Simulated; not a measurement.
# Mn8Ti4, a composed functional: a self-consistent calculation at fixed positions

Program: an electronic-structure code (development build), plane waves with its own PAW datasets. The cell is a slab in vacuum. It was generated, and needn't be a real material.

## Input

Lengths are in Å, energies in eV and positions fractional. Keys for the starting density, mixing and convergence are left out.

```yaml
crystal:
  lattice:
    - [7.886272, 0.0, 0.0]
    - [0.159925, -4.743358, 0.0]
    - [0.0, 0.0, 15.492051]
  atoms:
    - { symbol: Mn, position: [0.995519, 0.05496, 0.01641] }
    - { symbol: Mn, position: [0.485305, 0.049887, 0.02563] }
    - { symbol: Mn, position: [0.25164, 0.324801, 0.250537] }
    - { symbol: Mn, position: [0.746665, 0.806994, 0.070347] }
    - { symbol: Mn, position: [0.257537, 0.034406, 0.114296] }
    - { symbol: Mn, position: [0.751635, 0.270423, 0.078734] }
    - { symbol: Mn, position: [0.278478, 0.81405, 0.24955] }
    - { symbol: Mn, position: [0.742239, 0.521533, 0.203325] }
    - { symbol: Ti, position: [0.064017, 0.556272, 0.109319] }
    - { symbol: Ti, position: [0.555997, 0.072891, 0.201631] }
    - { symbol: Ti, position: [0.437299, 0.575126, 0.108776] }
    - { symbol: Ti, position: [0.928244, 0.060249, 0.198309] }
kpoints:
  mp_grid: { grid: [3, 4, 1], shift: [0.0, 0.5, 0.0] }
magnetization:
  spin_polarized: false
scf:
  occupations: { method: methfessel_paxton, width: 0.0497 }
  lower_state_search: "off"
hamiltonian:
  pseudopotentials: { kind: paw }
  xc: { exchange: { rpw86: 0.4, rpbe: 0.6 }, correlation: pbe }
basis:
  ecutwfc: 420
```

## Result

- Free energy: -41321.0651 eV per cell, -3443.4221 eV per atom (its zero depends on the PAW datasets)
- Energy extrapolated to zero smearing: -41321.0642 eV per cell
- Valence electrons: 168
- k-points at the start of the run: 6
- Spin: not polarised

Electrons near each atom are the smooth valence density's integral over a sphere (radii in Å: Mn 1.40, Ti 1.40). The spheres may overlap, only waves up to 11 Å⁻¹ are summed, and the values aren't ionic charges.

| Atom | Electrons |
|---|---|
| Mn 1 | 14.34 |
| Mn 2 | 14.50 |
| Mn 3 | 14.45 |
| Mn 4 | 14.84 |
| Mn 5 | 14.85 |
| Mn 6 | 15.06 |
| Mn 7 | 14.55 |
| Mn 8 | 14.56 |
| Ti 9 | 10.73 |
| Ti 10 | 10.88 |
| Ti 11 | 10.87 |
| Ti 12 | 10.81 |

Long-wave Fourier components of the smooth valence density, as its integral over the cell times exp(-iG·r), in electrons:

| h k l | d, Å | Re | Im |
|---|---|---|---|
| 0 0 1 | 15.492 | 96.3 | -108 |
| 1 0 0 | 7.882 | -4.62 | -0.57 |
| 0 0 2 | 7.746 | -7.56 | -86.3 |
| 1 0 1 | 7.025 | -9.03 | 18.7 |
| 1 0 -1 | 7.025 | 7.71 | 8.64 |
| 1 0 2 | 5.525 | 16.0 | 23.1 |
| 1 0 -2 | 5.525 | -8.38 | 18.2 |
| 0 0 3 | 5.164 | -14.6 | -18.4 |
| 0 1 0 | 4.743 | 25.8 | -9.68 |
| 0 1 1 | 4.535 | 19.5 | -11.5 |
| 0 1 -1 | 4.535 | 28.1 | -1.15 |
| 1 0 3 | 4.319 | 21.5 | -2.53 |
| 1 0 -3 | 4.319 | -18.4 | -1.04 |
| 1 1 0 | 4.126 | 0.62 | -11.2 |

This state isn't known to be the ground state.
